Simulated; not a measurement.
# Sr2Pt2Cl2, a composed functional: a self-consistent calculation at fixed positions

Program: an electronic-structure code (development build), plane waves with its own PAW datasets. The cell is a known structure type with other elements put in, at an estimated volume. It was generated, and needn't be a real material.

## Input

Lengths are in Å, energies in eV and positions fractional. Keys for the starting density, mixing and convergence are left out.

```yaml
crystal:
  lattice:
    - [4.271681, 0.0, 0.0]
    - [0.0, 4.271681, 0.0]
    - [0.0, 0.0, 7.252481]
  atoms:
    - { symbol: Sr, position: [0.0, 0.5, 0.199] }
    - { symbol: Sr, position: [0.5, 0.0, 0.801] }
    - { symbol: Pt, position: [0.0, 0.0, 0.0] }
    - { symbol: Pt, position: [0.5, 0.5, 0.0] }
    - { symbol: Cl, position: [0.0, 0.5, 0.66] }
    - { symbol: Cl, position: [0.5, 0.0, 0.34] }
kpoints:
  mp_grid: { grid: [4, 4, 3], shift: [0.0, 0.0, 0.0] }
magnetization:
  spin_polarized: false
scf:
  occupations: { method: fermi_dirac }
  lower_state_search: "off"
hamiltonian:
  pseudopotentials: { kind: paw }
  xc: { exchange: { rpw86: 0.45, slater: 0.55 }, correlation: lyp }
basis:
  ecutwfc: 420
```

## Result

- Free energy: -33764.5078 eV per cell, -5627.4180 eV per atom (its zero depends on the PAW datasets)
- Energy extrapolated to zero smearing: -33764.4556 eV per cell
- Valence electrons: 70
- k-points at the start of the run: 12
- Spin: not polarised

Electrons near each atom are the smooth valence density's integral over a sphere (radii in Å: Sr 1.40, Pt 1.40, Cl 1.28). The spheres may overlap, only waves up to 11 Å⁻¹ are summed, and the values aren't ionic charges.

| Atom | Electrons |
|---|---|
| Sr 1 | 8.53 |
| Sr 2 | 8.53 |
| Pt 3 | 17.21 |
| Pt 4 | 17.21 |
| Cl 5 | 6.17 |
| Cl 6 | 6.17 |

Long-wave Fourier components of the smooth valence density, as its integral over the cell times exp(-iG·r), in electrons:

| h k l | d, Å | Re | Im |
|---|---|---|---|
| 0 0 1 | 7.253 | 31.5 | 0.00 |
| 0 1 1 | 3.681 | 0.00 | 3.36 |
| 0 1 -1 | 3.681 | 0.00 | -3.36 |
| 1 0 1 | 3.681 | 0.00 | -3.36 |
| 1 0 -1 | 3.681 | 0.00 | 3.36 |
| 0 0 2 | 3.626 | 12.5 | 0.00 |
| 1 1 0 | 3.021 | 5.53 | 0.00 |
| 1 -1 0 | 3.021 | 5.53 | 0.00 |
| 1 1 1 | 2.788 | 21.0 | 0.00 |
| 1 1 -1 | 2.788 | 21.0 | 0.00 |
| 1 -1 1 | 2.788 | 21.0 | 0.00 |
| 1 -1 -1 | 2.788 | 21.0 | 0.00 |
| 0 1 2 | 2.764 | 0.00 | 10.7 |
| 0 1 -2 | 2.764 | 0.00 | -10.7 |

This state isn't known to be the ground state.
